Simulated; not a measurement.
# WBr, a composed functional: a self-consistent calculation at fixed positions

Program: an electronic-structure code (development build), plane waves with its own PAW datasets. The cell is a known structure type with other elements put in, then strained and with its atoms displaced. It was generated, and needn't be a real material.

## Input

Lengths are in Å, energies in eV and positions fractional. Keys for the starting density, mixing and convergence are left out.

```yaml
crystal:
  lattice:
    - [-0.009622, 2.98441, 3.031421]
    - [2.866191, 0.07405, 2.947749]
    - [2.907736, 2.942284, 0.032504]
  atoms:
    - { symbol: W, position: [0.015607, 0.021099, 0.021173] }
    - { symbol: Br, position: [0.458423, 0.570843, 0.489535] }
kpoints:
  mp_grid: { grid: [5, 5, 5], shift: [0.5, 0.5, 0.0] }
magnetization:
  spin_polarized: false
scf:
  occupations: { method: fermi_dirac, width: 0.0152 }
  lower_state_search: "off"
hamiltonian:
  pseudopotentials: { kind: paw }
  xc:
    exchange: { pbe: { weight: 1.0, kappa: 0.743, mu: 0.2576 } }
    correlation: pbe
basis:
  ecutwfc: 420
```

## Result

- Free energy: -13232.9464 eV per cell, -6616.4732 eV per atom (its zero depends on the PAW datasets)
- Energy extrapolated to zero smearing: -13232.9445 eV per cell
- Valence electrons: 21
- k-points at the start of the run: 63
- Spin: not polarised

Electrons near each atom are the smooth valence density's integral over a sphere (radii in Å: W 1.40, Br 1.40). The spheres may overlap, only waves up to 11 Å⁻¹ are summed, and the values aren't ionic charges.

| Atom | Electrons |
|---|---|
| W 1 | 11.99 |
| Br 2 | 6.07 |

Long-wave Fourier components of the smooth valence density, as its integral over the cell times exp(-iG·r), in electrons:

| h k l | d, Å | Re | Im |
|---|---|---|---|
| 1 0 0 | 3.433 | 5.00 | -1.76 |
| 1 1 1 | 3.419 | 4.39 | -2.59 |
| 0 0 1 | 3.371 | 4.81 | -1.34 |
| 0 1 0 | 3.307 | 5.08 | 0.38 |
| 1 1 0 | 2.971 | 9.67 | -2.15 |
| 1 0 1 | 2.925 | 9.31 | -0.80 |
| 0 1 1 | 2.891 | 9.05 | -2.76 |
| 2 1 1 | 2.127 | 5.03 | -1.85 |
| 1 0 -1 | 2.091 | 5.28 | 0.33 |
| 1 1 2 | 2.068 | 4.64 | -2.08 |
| 1 2 1 | 2.054 | 4.44 | -2.47 |
| 1 -1 0 | 2.044 | 4.82 | 0.68 |
| 0 1 -1 | 2.044 | 4.93 | -0.40 |
| 2 1 0 | 1.811 | 2.68 | -1.12 |

This state isn't known to be the ground state.
